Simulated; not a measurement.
# O9Ti2Na2Ca3, r2SCAN: a self-consistent calculation at fixed positions

Program: an electronic-structure code (development build), plane waves with its own PAW datasets. The cell is a slab in vacuum. It was generated, and needn't be a real material.

## Input

Lengths are in Å, energies in eV and positions fractional. Keys for the starting density, mixing and convergence are left out.

```yaml
crystal:
  lattice:
    - [10.452168, 0.0, 0.0]
    - [-3.29343, -9.547676, 0.0]
    - [0.0, 0.0, 10.151062]
  atoms:
    - { symbol: O, position: [0.22643, 0.311587, 0.152487] }
    - { symbol: O, position: [0.252691, 0.020566, 0.071884] }
    - { symbol: O, position: [0.26824, 0.610006, 0.072625] }
    - { symbol: O, position: [0.669741, 0.966679, 0.02402] }
    - { symbol: O, position: [0.645224, 0.280627, 0.060302] }
    - { symbol: O, position: [0.668547, 0.598833, 0.021756] }
    - { symbol: O, position: [0.884328, 0.029979, 0.147621] }
    - { symbol: O, position: [0.847502, 0.641423, 0.201517] }
    - { symbol: O, position: [0.854881, 0.379669, 0.179032] }
    - { symbol: Ti, position: [0.105032, 0.102379, 0.120874] }
    - { symbol: Ti, position: [0.704703, 0.450057, 0.190005] }
    - { symbol: Na, position: [0.551897, 0.747324, 0.093998] }
    - { symbol: Na, position: [0.243366, 0.7934, 0.210137] }
    - { symbol: Ca, position: [0.063598, 0.425723, 0.076885] }
    - { symbol: Ca, position: [0.744921, 0.146282, 0.182462] }
    - { symbol: Ca, position: [0.450928, 0.049986, 0.036548] }
kpoints:
  mp_grid: { grid: [2, 2, 1], shift: [0.0, 0.5, 0.0] }
magnetization:
  spin_polarized: false
scf:
  occupations: { method: methfessel_paxton, width: 0.0952 }
  lower_state_search: "off"
hamiltonian:
  pseudopotentials: { kind: paw }
  xc: r2scan
basis:
  ecutwfc: 500
```

## Result

- Free energy: -18561.8979 eV per cell, -1160.1186 eV per atom (its zero depends on the PAW datasets)
- Energy extrapolated to zero smearing: -18561.8936 eV per cell
- Valence electrons: 126
- k-points at the start of the run: 2
- Spin: not polarised

Electrons near each atom are the smooth valence density's integral over a sphere (radii in Å: O 0.95, Ti 1.40, Na 1.40, Ca 1.40). The spheres may overlap, only waves up to 11 Å⁻¹ are summed, and the values aren't ionic charges.

| Atom | Electrons |
|---|---|
| O 1 | 5.44 |
| O 2 | 5.64 |
| O 3 | 5.44 |
| O 4 | 5.43 |
| O 5 | 5.55 |
| O 6 | 5.30 |
| O 7 | 5.47 |
| O 8 | 5.38 |
| O 9 | 5.65 |
| Ti 10 | 10.56 |
| Ti 11 | 10.88 |
| Na 12 | 8.27 |
| Na 13 | 8.17 |
| Ca 14 | 8.39 |
| Ca 15 | 8.65 |
| Ca 16 | 8.53 |

Long-wave Fourier components of the smooth valence density, as its integral over the cell times exp(-iG·r), in electrons:

| h k l | d, Å | Re | Im |
|---|---|---|---|
| 0 0 1 | 10.151 | 82.6 | -75.7 |
| 1 0 0 | 9.881 | -0.43 | 12.1 |
| 0 1 0 | 9.548 | 2.88 | -11.3 |
| 1 -1 0 | 8.363 | -12.8 | 0.26 |
| 1 0 1 | 7.080 | 2.11 | -5.19 |
| 1 0 -1 | 7.080 | -16.1 | 12.9 |
| 0 1 1 | 6.955 | -2.12 | -5.02 |
| 0 1 -1 | 6.955 | 15.0 | -10.5 |
| 1 -1 1 | 6.454 | -8.72 | 13.5 |
| 1 -1 -1 | 6.454 | -3.09 | -2.89 |
| 1 1 0 | 5.963 | 1.95 | -24.3 |
| 1 1 1 | 5.141 | -23.0 | -24.3 |
| 1 1 -1 | 5.141 | 11.1 | -4.97 |
| 2 -1 0 | 5.122 | 13.6 | 1.95 |

This state isn't known to be the ground state.
